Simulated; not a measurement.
# O3PbTi, PBE: a self-consistent calculation at fixed positions

Program: an electronic-structure code (development build), plane waves with its own PAW datasets. The cell is strained, with displaced atoms. It was generated, and needn't be a real material.

## Input

Lengths are in Å, energies in eV and positions fractional. Keys for the starting density, mixing and convergence are left out.

```yaml
crystal:
  lattice:
    - [4.14208077, 0.03167058, -0.00702827]
    - [0.03167058, 4.19408372, 0.2490662]
    - [-0.00744396, 0.26379747, 4.34396752]
  atoms:
    - { symbol: O, position: [0.50326003, 0.99042148, 0.61071971] }
    - { symbol: O, position: [0.99893867, 0.48906844, 0.61096244] }
    - { symbol: O, position: [0.49324101, 0.49843812, 0.14515811] }
    - { symbol: Pb, position: [0.99636554, 0.00197169, 0.00624241] }
    - { symbol: Ti, position: [0.50543298, 0.50082939, 0.53063714] }
kpoints:
  mp_grid: { grid: [4, 4, 4], shift: [0.0, 0.5, 0.0] }
magnetization:
  spin_polarized: false
scf:
  occupations: { method: fermi_dirac }
  lower_state_search: "off"
hamiltonian:
  pseudopotentials: { kind: paw }
  xc: pbe
basis:
  ecutwfc: 420
```

## Result

- Free energy: -16111.6638 eV per cell, -3222.3328 eV per atom (its zero depends on the PAW datasets)
- Energy extrapolated to zero smearing: -16111.6638 eV per cell
- Valence electrons: 44
- k-points at the start of the run: 32
- Spin: not polarised

Electrons near each atom are the smooth valence density's integral over a sphere (radii in Å: O 0.95, Pb 1.40, Ti 1.40). The spheres may overlap, only waves up to 11 Å⁻¹ are summed, and the values aren't ionic charges.

| Atom | Electrons |
|---|---|
| O 1 | 5.58 |
| O 2 | 5.60 |
| O 3 | 5.70 |
| Pb 4 | 11.72 |
| Ti 5 | 11.75 |

Long-wave Fourier components of the smooth valence density, as the integral over the cell of the density times exp(-iG·r), in electrons:

| h k l | d, Å | Re | Im |
|---|---|---|---|
| 0 0 1 | 4.321 | -3.90 | 3.92 |
| 0 1 0 | 4.171 | -4.35 | -0.15 |
| 1 0 0 | 4.142 | -4.34 | 0.44 |
| 0 1 1 | 3.198 | 12.4 | 1.88 |
| 1 0 -1 | 2.997 | 12.0 | -2.20 |
| 1 0 1 | 2.983 | 11.4 | 1.63 |
| 1 1 0 | 2.962 | 9.92 | -0.49 |
| 1 -1 0 | 2.916 | 9.79 | 0.82 |
| 0 1 -1 | 2.836 | 11.1 | -1.93 |
| 1 1 1 | 2.542 | 9.06 | -6.56 |
| 1 -1 -1 | 2.521 | 8.66 | 7.32 |
| 1 1 -1 | 2.355 | 7.23 | 7.51 |
| 1 -1 1 | 2.325 | 7.36 | -6.66 |
| 0 0 2 | 2.160 | 10.0 | -12.1 |

This state isn't known to be the ground state.
